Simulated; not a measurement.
# O6Pb2Ti2, PBE +U: a self-consistent calculation at fixed positions

Program: an electronic-structure code (development build), plane waves with its own PAW datasets. The cell matches entry 1521255 of the Crystallography Open Database, at 1.028 times its volume per atom.

## Input

Lengths are in Å, energies in eV and positions fractional. Keys for the starting density, mixing and convergence are left out.

```yaml
crystal:
  lattice:
    - [3.94061736, 0.0, 0.0]
    - [0.0, 7.88123473, 0.0]
    - [0.0, 0.0, 4.17368905]
  atoms:
    - { symbol: O, position: [0.5, 0.0, 0.613] }
    - { symbol: O, position: [0.5, 0.5, 0.613] }
    - { symbol: O, position: [0.0, 0.25, 0.613] }
    - { symbol: O, position: [0.0, 0.75, 0.613] }
    - { symbol: O, position: [0.5, 0.25, 0.1339] }
    - { symbol: O, position: [0.5, 0.75, 0.1339] }
    - { symbol: Pb, position: [0.0, 0.0, 0.0] }
    - { symbol: Pb, position: [0.0, 0.5, 0.0] }
    - { symbol: Ti, position: [0.5, 0.25, 0.5281] }
    - { symbol: Ti, position: [0.5, 0.75, 0.5281] }
kpoints:
  mp_grid: { grid: [5, 3, 4], shift: [0.5, 0.5, 0.5] }
magnetization:
  spin_polarized: true
scf:
  occupations: { method: gaussian, width: 0.0191 }
hamiltonian:
  pseudopotentials: { kind: paw }
  xc: pbe
  hubbard:
    projectors: all-electron-ortho-atomic
    sites: [{ species: Ti, l: d, u_eff: 4.58 }]
basis:
  ecutwfc: 420
```

## Result

- Free energy: -32216.6362 eV per cell, -3221.6636 eV per atom (its zero depends on the PAW datasets)
- Energy extrapolated to zero smearing: -32216.6362 eV per cell
- Valence electrons: 88
- k-points at the start of the run: 12
- Spin: collinear, with every site's spin moment under 0.01 μB

Electrons near each atom are the smooth valence density's integral over a sphere (radii in Å: O 0.95, Pb 1.40, Ti 1.40). The spheres may overlap, only waves up to 11 Å⁻¹ are summed, and the values aren't ionic charges.

| Atom | Electrons |
|---|---|
| O 1 | 5.71 |
| O 2 | 5.71 |
| O 3 | 5.71 |
| O 4 | 5.71 |
| O 5 | 5.80 |
| O 6 | 5.80 |
| Pb 7 | 11.81 |
| Pb 8 | 11.81 |
| Ti 9 | 12.26 |
| Ti 10 | 12.26 |

Long-wave Fourier components of the smooth valence density, as its integral over the cell times exp(-iG·r), in electrons:

| h k l | d, Å | Re | Im |
|---|---|---|---|
| 0 0 1 | 4.174 | -6.90 | 8.86 |
| 0 2 0 | 3.941 | -8.56 | 0.00 |
| 1 0 0 | 3.941 | -8.56 | 0.00 |
| 0 2 1 | 2.865 | 21.9 | 4.12 |
| 0 2 -1 | 2.865 | 21.9 | -4.12 |
| 1 0 1 | 2.865 | 21.9 | 4.12 |
| 1 0 -1 | 2.865 | 21.9 | -4.12 |
| 1 2 0 | 2.786 | 18.6 | 0.00 |
| 1 -2 0 | 2.786 | 18.6 | 0.00 |
| 1 2 1 | 2.317 | 15.7 | -13.1 |
| 1 2 -1 | 2.317 | 15.7 | 13.1 |
| 1 -2 1 | 2.317 | 15.7 | -13.1 |
| 1 -2 -1 | 2.317 | 15.7 | 13.1 |
| 0 0 2 | 2.087 | 19.7 | -22.7 |

This state isn't known to be the ground state.
